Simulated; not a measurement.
# CuHg2Ti, r2SCAN +U with spin-orbit coupling: a self-consistent calculation at fixed positions

Program: an electronic-structure code (development build), plane waves with its own PAW datasets. The cell is strained, with displaced atoms. It was generated, and needn't be a real material.

## Input

Lengths are in Å, energies in eV and positions fractional. Keys for the starting density, mixing and convergence are left out.

```yaml
crystal:
  lattice:
    - [-0.000265, 3.029284, 3.012868]
    - [3.052266, -0.013986, 3.02659]
    - [3.04698, 3.03772, -0.008701]
  atoms:
    - { symbol: Cu, position: [0.463485, 0.473123, 0.557032] }
    - { symbol: Hg, position: [0.779881, 0.769511, 0.698311] }
    - { symbol: Hg, position: [0.01859, 0.934956, 0.023822] }
    - { symbol: Ti, position: [0.251933, 0.221837, 0.321702] }
kpoints:
  mp_grid: { grid: [5, 5, 5], shift: [0.0, 0.0, 0.0] }
magnetization:
  noncollinear: true
  spin_orbit: true
scf:
  occupations: { method: fermi_dirac }
hamiltonian:
  pseudopotentials: { kind: paw_fr }
  xc: r2scan
  hubbard:
    projectors: all-electron-ortho-atomic
    sites: [{ species: Hg, l: d, u: 7.05, j: 0.57 }]
basis:
  ecutwfc: 500
```

## Result

- Free energy: -36735.1914 eV per cell, -9183.7979 eV per atom (its zero depends on the PAW datasets)
- Energy extrapolated to zero smearing: -36735.1591 eV per cell
- Valence electrons: 71
- k-points at the start of the run: 63
- Spin: spinor wavefunctions, with every site's spin moment under 0.01 μB

Electrons near each atom are the smooth valence density's integral over a sphere (radii in Å: Cu 1.40, Hg 1.40, Ti 1.40). The spheres may overlap, only waves up to 11 Å⁻¹ are summed, and the values aren't ionic charges.

| Atom | Electrons |
|---|---|
| Cu 1 | 19.03 |
| Hg 2 | 19.31 |
| Hg 3 | 19.36 |
| Ti 4 | 11.29 |

Eigenvalues of the Hubbard occupation matrices (spin and orbital together):

- Hg 2 5d: 0.99 0.99 0.99 0.99 0.99 0.99 0.99 0.99 0.99 0.99
- Hg 3 5d: 0.98 0.98 0.98 0.98 0.99 0.99 0.99 0.99 1.00 1.00

Long-wave Fourier components of the smooth valence density, as its integral over the cell times exp(-iG·r), in electrons:

| h k l | d, Å | Re | Im |
|---|---|---|---|
| 0 1 0 | 3.521 | 0.72 | 8.84 |
| 0 0 1 | 3.513 | -8.78 | 9.32 |
| 1 0 0 | 3.499 | 1.30 | 0.43 |
| 1 1 1 | 3.499 | 0.88 | -4.83 |
| 0 1 1 | 3.050 | 7.17 | -0.02 |
| 1 0 1 | 3.040 | 7.66 | -3.60 |
| 1 1 0 | 3.024 | 6.33 | 12.0 |
| 1 -1 0 | 2.155 | 33.3 | -5.17 |
| 0 1 -1 | 2.152 | 29.7 | 9.97 |
| 1 1 2 | 2.151 | 32.1 | -4.48 |
| 1 2 1 | 2.149 | 32.9 | 5.52 |
| 1 0 -1 | 2.146 | 30.8 | 4.96 |
| 2 1 1 | 2.136 | 33.5 | 0.40 |
| 0 2 1 | 1.840 | -4.40 | 2.00 |

This state isn't known to be the ground state.
